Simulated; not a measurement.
# LaSi2Rh2, a composed functional: a self-consistent calculation at fixed positions

Program: an electronic-structure code (development build), plane waves with its own PAW datasets. The cell is a known structure type with other elements put in, then strained and with its atoms displaced. It was generated, and needn't be a real material.

## Input

Lengths are in Å, energies in eV and positions fractional. Keys for the starting density, mixing and convergence are left out.

```yaml
crystal:
  lattice:
    - [-0.049714, 4.047235, 0.0435]
    - [4.03343, -0.049714, 0.028868]
    - [1.955995, 1.94472, -5.153713]
  atoms:
    - { symbol: La, position: [0.977685, 0.013425, 0.99537] }
    - { symbol: Si, position: [0.390453, 0.338948, 0.262407] }
    - { symbol: Si, position: [0.635856, 0.645601, 0.726155] }
    - { symbol: Rh, position: [0.76356, 0.235683, 0.484645] }
    - { symbol: Rh, position: [0.234289, 0.733234, 0.50318] }
kpoints:
  mp_grid: { grid: [5, 5, 4], shift: [0.0, 0.0, 0.0] }
magnetization:
  spin_polarized: false
scf:
  occupations: { method: tetrahedron }
  lower_state_search: "off"
hamiltonian:
  pseudopotentials: { kind: paw }
  xc: { exchange: pbe, correlation: lyp }
basis:
  ecutwfc: 420
```

## Result

- Free energy: -20321.8324 eV per cell, -4064.3665 eV per atom (its zero depends on the PAW datasets)
- Valence electrons: 53
- k-points at the start of the run: 51
- Spin: not polarised

Electrons near each atom are the smooth valence density's integral over a sphere (radii in Å: La 1.40, Si 1.40, Rh 1.40). The spheres may overlap, only waves up to 11 Å⁻¹ are summed, and the values aren't ionic charges.

| Atom | Electrons |
|---|---|
| La 1 | 8.31 |
| Si 2 | 4.00 |
| Si 3 | 3.99 |
| Rh 4 | 16.72 |
| Rh 5 | 16.69 |

Long-wave Fourier components of the smooth valence density, as its integral over the cell times exp(-iG·r), in electrons:

| h k l | d, Å | Re | Im |
|---|---|---|---|
| 0 0 1 | 5.189 | -21.8 | -0.91 |
| 1 0 0 | 3.797 | 5.29 | 1.05 |
| 0 1 0 | 3.777 | 3.33 | -0.61 |
| 1 0 1 | 3.742 | 2.44 | 1.03 |
| 0 1 1 | 3.740 | 1.56 | -0.73 |
| 1 -1 0 | 2.892 | -15.1 | 2.44 |
| 1 1 1 | 2.821 | -14.8 | -2.62 |
| 1 0 -1 | 2.657 | 1.45 | 0.30 |
| 0 1 -1 | 2.644 | 5.70 | -0.28 |
| 0 1 2 | 2.607 | 6.09 | 0.39 |
| 1 0 2 | 2.602 | 3.68 | 0.55 |
| 0 0 2 | 2.594 | 20.0 | 1.48 |
| 1 -1 -1 | 2.531 | 20.8 | -1.80 |
| 1 -1 1 | 2.521 | 20.4 | -0.22 |

This state isn't known to be the ground state.
